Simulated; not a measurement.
# Sr4Ti2O8, PBE +U: a self-consistent calculation at fixed positions

Program: an electronic-structure code (development build), plane waves with its own PAW datasets. The cell matches entry 1517788 of the Crystallography Open Database, at 1.015 times its volume per atom.

## Input

Lengths are in Å, energies in eV and positions fractional. Keys for the starting density, mixing and convergence are left out.

```yaml
crystal:
  lattice:
    - [0.0, 0.0, 12.66220616]
    - [-3.9031753, 3.9031753, 0.0]
    - [1.95158765, 1.95158765, -6.33110308]
  atoms:
    - { symbol: Sr, position: [0.355, 0.0, 0.0] }
    - { symbol: Sr, position: [0.855, 0.5, 0.0] }
    - { symbol: Sr, position: [0.145, 0.5, 0.0] }
    - { symbol: Sr, position: [0.645, 0.0, 0.0] }
    - { symbol: Ti, position: [0.0, 0.0, 0.0] }
    - { symbol: Ti, position: [0.5, 0.5, 0.0] }
    - { symbol: O, position: [0.25, 0.25, 0.5] }
    - { symbol: O, position: [0.75, 0.75, 0.5] }
    - { symbol: O, position: [0.25, 0.75, 0.5] }
    - { symbol: O, position: [0.75, 0.25, 0.5] }
    - { symbol: O, position: [0.152, 0.0, 0.0] }
    - { symbol: O, position: [0.652, 0.5, 0.0] }
    - { symbol: O, position: [0.348, 0.5, 0.0] }
    - { symbol: O, position: [0.848, 0.0, 0.0] }
kpoints:
  mp_grid: { grid: [4, 3, 6], shift: [0.5, 0.5, 0.5] }
magnetization:
  spin_polarized: true
scf:
  occupations: { method: fermi_dirac }
hamiltonian:
  pseudopotentials: { kind: paw }
  xc: pbe
  hubbard:
    projectors: all-electron-ortho-atomic
    sites: [{ species: Ti, l: d, u_eff: 3.26 }]
basis:
  ecutwfc: 420
```

## Result

- Free energy: -23732.6399 eV per cell, -1695.1886 eV per atom (its zero depends on the PAW datasets)
- Energy extrapolated to zero smearing: -23732.6399 eV per cell
- Valence electrons: 112
- k-points at the start of the run: 24
- Spin: collinear, with every site's spin moment under 0.01 μB

Electrons near each atom are the smooth valence density's integral over a sphere (radii in Å: Sr 1.40, Ti 1.40, O 0.95). The spheres may overlap, only waves up to 11 Å⁻¹ are summed, and the values aren't ionic charges.

| Atom | Electrons |
|---|---|
| Sr 1 | 8.08 |
| Sr 2 | 8.08 |
| Sr 3 | 8.08 |
| Sr 4 | 8.08 |
| Ti 5 | 12.14 |
| Ti 6 | 12.14 |
| O 7 | 5.78 |
| O 8 | 5.78 |
| O 9 | 5.78 |
| O 10 | 5.78 |
| O 11 | 5.68 |
| O 12 | 5.68 |
| O 13 | 5.68 |
| O 14 | 5.68 |

Long-wave Fourier components of the smooth valence density, as its integral over the cell times exp(-iG·r), in electrons:

| h k l | d, Å | Re | Im |
|---|---|---|---|
| 2 0 -1 | 6.331 | 28.0 | 0.00 |
| 1 1 0 | 3.730 | 14.0 | 0.00 |
| 1 1 -1 | 3.730 | 14.0 | 0.00 |
| 1 -1 0 | 3.730 | 14.0 | 0.00 |
| 1 -1 -1 | 3.730 | 14.0 | 0.00 |
| 4 0 -2 | 3.166 | 1.36 | 0.00 |
| 3 1 -2 | 2.866 | 12.8 | 0.00 |
| 3 1 -1 | 2.866 | 12.8 | 0.00 |
| 3 -1 -2 | 2.866 | 12.8 | 0.00 |
| 3 -1 -1 | 2.866 | 12.8 | 0.00 |
| 0 0 1 | 2.760 | 30.2 | 0.00 |
| 0 2 0 | 2.760 | 30.2 | 0.00 |
| 2 0 0 | 2.530 | -12.9 | 0.00 |
| 2 0 -2 | 2.530 | -12.9 | 0.00 |

This state isn't known to be the ground state.
